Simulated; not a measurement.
# MgN2Co2, r2SCANh: a self-consistent calculation at fixed positions

Program: an electronic-structure code (development build), plane waves with its own PAW datasets. The cell is a known structure type with other elements put in, then strained and with its atoms displaced. It was generated, and needn't be a real material.

## Input

Lengths are in Å, energies in eV and positions fractional. Keys for the starting density, mixing and convergence are left out.

```yaml
crystal:
  lattice:
    - [1.568054, 2.558522, -0.061896]
    - [-1.552619, 2.549611, -0.051255]
    - [-0.018319, -0.112472, 5.350984]
  atoms:
    - { symbol: Mg, position: [0.008535, 0.003555, 0.023551] }
    - { symbol: "N", position: [0.361669, 0.329505, 0.26263] }
    - { symbol: "N", position: [0.639197, 0.786068, 0.753364] }
    - { symbol: Co, position: [0.291982, 0.315105, 0.624335], spin: 3.0 }
    - { symbol: Co, position: [0.711744, 0.635014, 0.364887], spin: 3.0 }
kpoints:
  mp_grid: { grid: [7, 7, 4], shift: [0, 0, 0] }
magnetization:
  spin_polarized: true
scf:
  occupations: { method: fermi_dirac, width: 0.0788 }
hamiltonian:
  pseudopotentials: { kind: paw }
  xc: r2scanh
basis:
  ecutwfc: 500
```

## Result

- Free energy: -12954.2461 eV per cell, -2590.8492 eV per atom (its zero depends on the PAW datasets)
- Energy extrapolated to zero smearing: -12954.2361 eV per cell
- Valence electrons: 54
- k-points at the start of the run: 99
- Spin: collinear
- Total spin moment of the cell: about 0.2 μB

Electrons near each atom are the smooth valence density's integral over a sphere (radii in Å: Mg 1.40, N 1.02, Co 1.39). The spheres may overlap, only waves up to 11 Å⁻¹ are summed, and the values aren't ionic charges. The spin moments are the program's own, from other spheres that don't overlap.

| Atom | Electrons | Spin moment, μB |
|---|---|---|
| Mg 1 | 9.79 | 0.00 |
| N 2 | 5.33 | -0.10 |
| N 3 | 5.32 | 0.15 |
| Co 4 | 18.56 | 1.42 |
| Co 5 | 18.56 | -1.43 |

Long-wave Fourier components of the smooth valence density, as its integral over the cell times exp(-iG·r), in electrons:

| h k l | d, Å | Re | Im |
|---|---|---|---|
| 0 0 1 | 5.347 | -12.5 | -1.99 |
| 0 0 2 | 2.674 | -1.22 | -1.46 |
| 1 0 0 | 2.669 | -3.19 | -0.21 |
| 0 1 0 | 2.656 | -6.54 | -1.81 |
| 1 1 0 | 2.552 | -12.7 | -1.38 |
| 1 0 -1 | 2.416 | -1.12 | 1.34 |
| 0 1 -1 | 2.395 | 6.15 | -1.53 |
| 0 1 1 | 2.363 | 22.5 | 5.22 |
| 1 0 1 | 2.362 | 21.3 | -0.64 |
| 1 1 -1 | 2.343 | 24.2 | 4.06 |
| 1 1 1 | 2.266 | 8.24 | -3.07 |
| 1 0 -2 | 1.916 | 25.9 | 0.12 |
| 0 1 -2 | 1.900 | 21.7 | 2.81 |
| 1 1 -2 | 1.887 | -4.55 | -0.47 |

This state isn't known to be the ground state. A hybrid can settle in a wrong state on a partly filled d or f shell, so these values are doubtful.
